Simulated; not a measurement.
# Ir6Hf2B8, a composed functional: a self-consistent calculation at fixed positions

Program: an electronic-structure code (development build), plane waves with its own PAW datasets. The cell is strained, with displaced atoms. It was generated, and needn't be a real material.

## Input

Lengths are in Å, energies in eV and positions fractional. Keys for the starting density, mixing and convergence are left out.

```yaml
crystal:
  lattice:
    - [7.477801, 0.005812, 0.002016]
    - [-3.733867, 6.48046, -0.00196]
    - [0.000931, -0.000508, 3.4519]
  atoms:
    - { symbol: Ir, position: [0.064374, 0.333649, 0.24043] }
    - { symbol: Ir, position: [0.731077, 0.053916, 0.750194] }
    - { symbol: Ir, position: [0.673359, 0.748947, 0.293633] }
    - { symbol: Ir, position: [0.914933, 0.667101, 0.723376] }
    - { symbol: Ir, position: [0.226707, 0.925508, 0.276267] }
    - { symbol: Ir, position: [0.290963, 0.213062, 0.716956] }
    - { symbol: Hf, position: [0.299415, 0.664406, 0.74262] }
    - { symbol: Hf, position: [0.653691, 0.327393, 0.27818] }
    - { symbol: B, position: [0.007322, 0.018213, 0.006195] }
    - { symbol: B, position: [0.008571, 0.004656, 0.50605] }
    - { symbol: B, position: [0.403085, 0.436651, 0.293233] }
    - { symbol: B, position: [0.969683, 0.421556, 0.727226] }
    - { symbol: B, position: [0.568171, 0.979907, 0.222639] }
    - { symbol: B, position: [0.608017, 0.5945, 0.753607] }
    - { symbol: B, position: [0.012325, 0.576629, 0.206676] }
    - { symbol: B, position: [0.445639, 0.045167, 0.719932] }
kpoints:
  mp_grid: { grid: [3, 3, 5], shift: [0.5, 0.5, 0.0] }
magnetization:
  spin_polarized: false
scf:
  occupations: { method: fermi_dirac, width: 0.0447 }
  lower_state_search: "off"
hamiltonian:
  pseudopotentials: { kind: paw }
  xc:
    exchange: { pbe: { weight: 1.0, kappa: 0.498, mu: 0.1042 } }
    correlation: { pbe: { weight: 1.0, beta: 0.0854 } }
basis:
  ecutwfc: 420
```

## Result

- Free energy: -102718.8459 eV per cell, -6419.9279 eV per atom (its zero depends on the PAW datasets)
- Energy extrapolated to zero smearing: -102718.8272 eV per cell
- Valence electrons: 178
- k-points at the start of the run: 23
- Spin: not polarised

Electrons near each atom are the smooth valence density's integral over a sphere (radii in Å: Ir 1.40, Hf 1.40, B 1.15). The spheres may overlap, only waves up to 11 Å⁻¹ are summed, and the values aren't ionic charges.

| Atom | Electrons |
|---|---|
| Ir 1 | 16.61 |
| Ir 2 | 16.63 |
| Ir 3 | 16.70 |
| Ir 4 | 16.72 |
| Ir 5 | 16.63 |
| Ir 6 | 16.73 |
| Hf 7 | 24.32 |
| Hf 8 | 24.33 |
| B 9 | 3.37 |
| B 10 | 3.57 |
| B 11 | 3.11 |
| B 12 | 3.53 |
| B 13 | 3.42 |
| B 14 | 3.48 |
| B 15 | 3.54 |
| B 16 | 3.38 |

Long-wave Fourier components of the smooth valence density, as its integral over the cell times exp(-iG·r), in electrons:

| h k l | d, Å | Re | Im |
|---|---|---|---|
| 0 1 0 | 6.483 | -6.08 | 1.27 |
| 1 0 0 | 6.482 | -2.89 | -2.13 |
| 1 -1 0 | 6.473 | -11.7 | -4.29 |
| 1 1 0 | 3.745 | 4.57 | 1.75 |
| 1 -2 0 | 3.740 | 15.8 | 0.26 |
| 2 -1 0 | 3.739 | 7.29 | 4.80 |
| 0 0 1 | 3.452 | -12.9 | 0.55 |
| 0 2 0 | 3.242 | -26.0 | -5.19 |
| 2 0 0 | 3.241 | -35.8 | -14.3 |
| 2 -2 0 | 3.237 | -27.2 | -7.52 |
| 0 1 -1 | 3.047 | 20.6 | -3.18 |
| 1 0 1 | 3.047 | 22.4 | 1.91 |
| 1 -1 1 | 3.047 | -19.4 | 2.39 |
| 0 1 1 | 3.047 | -19.4 | 1.21 |

This state isn't known to be the ground state.
